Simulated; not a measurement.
# P2Ba2O2Pd, PBE: a self-consistent calculation at fixed positions

Program: an electronic-structure code (development build), plane waves with its own PAW datasets. The cell is a known structure type with other elements put in, then strained and with its atoms displaced. It was generated, and needn't be a real material.

## Input

Lengths are in Å, energies in eV and positions fractional. Keys for the starting density, mixing and convergence are left out.

```yaml
crystal:
  lattice:
    - [-0.016096, 4.318362, 0.003111]
    - [4.527715, -0.016096, -0.080122]
    - [2.391732, 2.145855, -7.368456]
  atoms:
    - { symbol: P, position: [0.733986, 0.263932, 0.491098] }
    - { symbol: P, position: [0.245313, 0.735775, 0.493948] }
    - { symbol: Ba, position: [0.36274, 0.3684, 0.25627] }
    - { symbol: Ba, position: [0.630553, 0.643663, 0.705056] }
    - { symbol: O, position: [0.444027, 0.015074, 0.987771] }
    - { symbol: O, position: [0.022701, 0.527554, 0.989284] }
    - { symbol: Pd, position: [0.910911, 0.97342, 0.003019] }
kpoints:
  mp_grid: { grid: [4, 4, 3], shift: [0.5, 0.5, 0.0] }
magnetization:
  spin_polarized: false
scf:
  occupations: { method: fermi_dirac }
  lower_state_search: "off"
hamiltonian:
  pseudopotentials: { kind: paw }
  xc: pbe
basis:
  ecutwfc: 420
```

## Result

- Free energy: -21515.1322 eV per cell, -3073.5903 eV per atom (its zero depends on the PAW datasets)
- Energy extrapolated to zero smearing: -21515.0242 eV per cell
- Valence electrons: 60
- k-points at the start of the run: 24
- Spin: not polarised

Electrons near each atom are the smooth valence density's integral over a sphere (radii in Å: P 1.39, Ba 1.40, O 0.95, Pd 1.40). The spheres may overlap, only waves up to 11 Å⁻¹ are summed, and the values aren't ionic charges.

| Atom | Electrons |
|---|---|
| P 1 | 4.42 |
| P 2 | 4.44 |
| Ba 3 | 7.54 |
| Ba 4 | 7.61 |
| O 5 | 5.49 |
| O 6 | 5.46 |
| Pd 7 | 17.06 |

Long-wave Fourier components of the smooth valence density, as its integral over the cell times exp(-iG·r), in electrons:

| h k l | d, Å | Re | Im |
|---|---|---|---|
| 0 0 1 | 7.326 | 17.0 | -0.19 |
| 0 1 1 | 4.369 | 7.26 | 1.98 |
| 0 1 0 | 4.280 | 6.20 | 3.07 |
| 1 0 0 | 4.144 | 4.66 | 4.76 |
| 1 0 1 | 4.141 | 5.96 | 3.70 |
| 0 0 2 | 3.663 | 19.2 | -0.77 |
| 0 1 2 | 3.381 | 19.2 | 3.52 |
| 0 1 -1 | 3.261 | 19.2 | 1.49 |
| 1 0 -1 | 3.237 | 16.9 | 3.77 |
| 1 0 2 | 3.233 | 17.5 | 5.50 |
| 1 -1 0 | 3.135 | 5.85 | 2.66 |
| 1 1 1 | 3.113 | 3.72 | 7.75 |
| 1 -1 -1 | 2.910 | 4.32 | 3.27 |
| 1 1 2 | 2.890 | 2.47 | 6.48 |

This state isn't known to be the ground state.
